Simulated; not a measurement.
# ScRu, a composed functional: a self-consistent calculation at fixed positions

Program: an electronic-structure code (development build), plane waves with its own PAW datasets. The cell is strained, with displaced atoms. It was generated, and needn't be a real material.

## Input

Lengths are in Å, energies in eV and positions fractional. Keys for the starting density, mixing and convergence are left out.

```yaml
crystal:
  lattice:
    - [3.179188, -0.007411, -0.061455]
    - [-0.007411, 3.269317, -0.015143]
    - [-0.061455, -0.015143, 3.286698]
  atoms:
    - { symbol: Sc, position: [0.488924, 0.514724, 0.490662] }
    - { symbol: Ru, position: [0.002839, 0.990785, 0.972201], spin: 2.0 }
kpoints:
  mp_grid: { grid: [6, 6, 6], shift: [0, 0, 0] }
magnetization:
  spin_polarized: true
scf:
  occupations: { method: fermi_dirac }
hamiltonian:
  pseudopotentials: { kind: paw }
  xc: { preset: r2scan0, exx: 0.263 }
basis:
  ecutwfc: 500
```

## Result

- Free energy: -8030.1184 eV per cell, -4015.0592 eV per atom (its zero depends on the PAW datasets)
- Energy extrapolated to zero smearing: -8030.1115 eV per cell
- Valence electrons: 27
- k-points at the start of the run: 112
- Spin: collinear
- Total spin moment of the cell: about 0.0 μB

Electrons near each atom are the smooth valence density's integral over a sphere (radii in Å: Sc 1.40, Ru 1.40). The spheres may overlap, only waves up to 11 Å⁻¹ are summed, and the values aren't ionic charges. The spin moments are the program's own, from other spheres that don't overlap.

| Atom | Electrons | Spin moment, μB |
|---|---|---|
| Sc 1 | 9.66 | 0.00 |
| Ru 2 | 15.21 | -0.02 |

Long-wave Fourier components of the smooth valence density, as its integral over the cell times exp(-iG·r), in electrons:

| h k l | d, Å | Re | Im |
|---|---|---|---|
| 0 0 1 | 3.285 | 3.61 | 1.44 |
| 0 1 0 | 3.269 | 3.75 | 1.24 |
| 1 0 0 | 3.178 | 3.65 | -0.65 |
| 1 0 -1 | 2.329 | 12.0 | -1.34 |
| 0 1 -1 | 2.328 | 12.0 | -1.57 |
| 0 1 1 | 2.306 | 11.7 | 1.49 |
| 1 -1 0 | 2.284 | 11.7 | 0.23 |
| 1 1 0 | 2.273 | 11.7 | 0.18 |
| 1 0 1 | 2.242 | 11.4 | 1.67 |
| 1 1 -1 | 1.899 | 1.45 | -0.40 |
| 1 -1 -1 | 1.894 | 1.33 | -1.67 |
| 1 -1 1 | 1.857 | 1.46 | -0.29 |
| 1 1 1 | 1.840 | 1.25 | 0.92 |
| 0 0 2 | 1.642 | 6.46 | 1.65 |

This state isn't known to be the ground state.
